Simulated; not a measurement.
# Sn6Ti10, PBE: a self-consistent calculation at fixed positions

Program: an electronic-structure code (development build), plane waves with its own PAW datasets. The cell is strained, with displaced atoms. It was generated, and needn't be a real material.

## Input

Lengths are in Å, energies in eV and positions fractional. Keys for the starting density, mixing and convergence are left out.

```yaml
crystal:
  lattice:
    - [8.127403, 0.001429, 0.09518]
    - [-4.062464, 6.891847, -0.08183]
    - [0.064494, -0.02679, 5.941453]
  atoms:
    - { symbol: Sn, position: [0.597181, 0.995445, 0.23075] }
    - { symbol: Sn, position: [0.580126, 0.58339, 0.739258] }
    - { symbol: Sn, position: [0.995761, 0.59504, 0.267702] }
    - { symbol: Sn, position: [0.413772, 0.009704, 0.748755] }
    - { symbol: Sn, position: [0.411629, 0.388454, 0.235299] }
    - { symbol: Sn, position: [0.014507, 0.412658, 0.756705] }
    - { symbol: Ti, position: [0.345796, 0.664674, 0.012185] }
    - { symbol: Ti, position: [0.698635, 0.34118, 0.494905] }
    - { symbol: Ti, position: [0.679711, 0.356693, 0.01266] }
    - { symbol: Ti, position: [0.330083, 0.643172, 0.507439] }
    - { symbol: Ti, position: [0.227734, 0.986976, 0.247873] }
    - { symbol: Ti, position: [0.242085, 0.239451, 0.770381] }
    - { symbol: Ti, position: [0.011223, 0.235057, 0.244645] }
    - { symbol: Ti, position: [0.766256, 0.976092, 0.759427] }
    - { symbol: Ti, position: [0.776421, 0.778473, 0.268761] }
    - { symbol: Ti, position: [0.99759, 0.766542, 0.741513] }
kpoints:
  mp_grid: { grid: [3, 3, 3], shift: [0.5, 0.5, 0.0] }
magnetization:
  spin_polarized: false
scf:
  occupations: { method: fermi_dirac }
  lower_state_search: "off"
hamiltonian:
  pseudopotentials: { kind: paw }
  xc: pbe
basis:
  ecutwfc: 420
```

## Result

- Free energy: -61145.3302 eV per cell, -3821.5831 eV per atom (its zero depends on the PAW datasets)
- Energy extrapolated to zero smearing: -61144.9762 eV per cell
- Valence electrons: 204
- k-points at the start of the run: 14
- Spin: not polarised

Electrons near each atom are the smooth valence density's integral over a sphere (radii in Å: Sn 1.40, Ti 1.40). The spheres may overlap, only waves up to 11 Å⁻¹ are summed, and the values aren't ionic charges.

| Atom | Electrons |
|---|---|
| Sn 1 | 12.47 |
| Sn 2 | 12.56 |
| Sn 3 | 12.56 |
| Sn 4 | 12.40 |
| Sn 5 | 12.52 |
| Sn 6 | 12.49 |
| Ti 7 | 10.85 |
| Ti 8 | 10.87 |
| Ti 9 | 10.88 |
| Ti 10 | 10.85 |
| Ti 11 | 10.63 |
| Ti 12 | 10.66 |
| Ti 13 | 10.58 |
| Ti 14 | 10.59 |
| Ti 15 | 10.61 |
| Ti 16 | 10.58 |

Long-wave Fourier components of the smooth valence density, as its integral over the cell times exp(-iG·r), in electrons:

| h k l | d, Å | Re | Im |
|---|---|---|---|
| 1 0 0 | 7.002 | -10.4 | 0.32 |
| 1 -1 0 | 6.999 | -7.86 | 0.20 |
| 0 1 0 | 6.892 | -14.9 | 0.84 |
| 0 0 1 | 5.940 | 1.43 | -1.35 |
| 1 -1 1 | 4.584 | -0.70 | 3.55 |
| 1 0 1 | 4.563 | -2.07 | -3.59 |
| 0 1 -1 | 4.521 | 3.66 | -1.93 |
| 1 0 -1 | 4.497 | -5.93 | -0.43 |
| 0 1 1 | 4.479 | 1.43 | -5.31 |
| 1 -1 -1 | 4.476 | 3.78 | -0.33 |
| 2 -1 0 | 4.063 | -3.59 | -3.77 |
| 1 1 0 | 4.001 | -6.24 | 1.66 |
| 1 -2 0 | 3.999 | -0.46 | -0.17 |
| 2 0 0 | 3.501 | 0.38 | 2.45 |

This state isn't known to be the ground state.
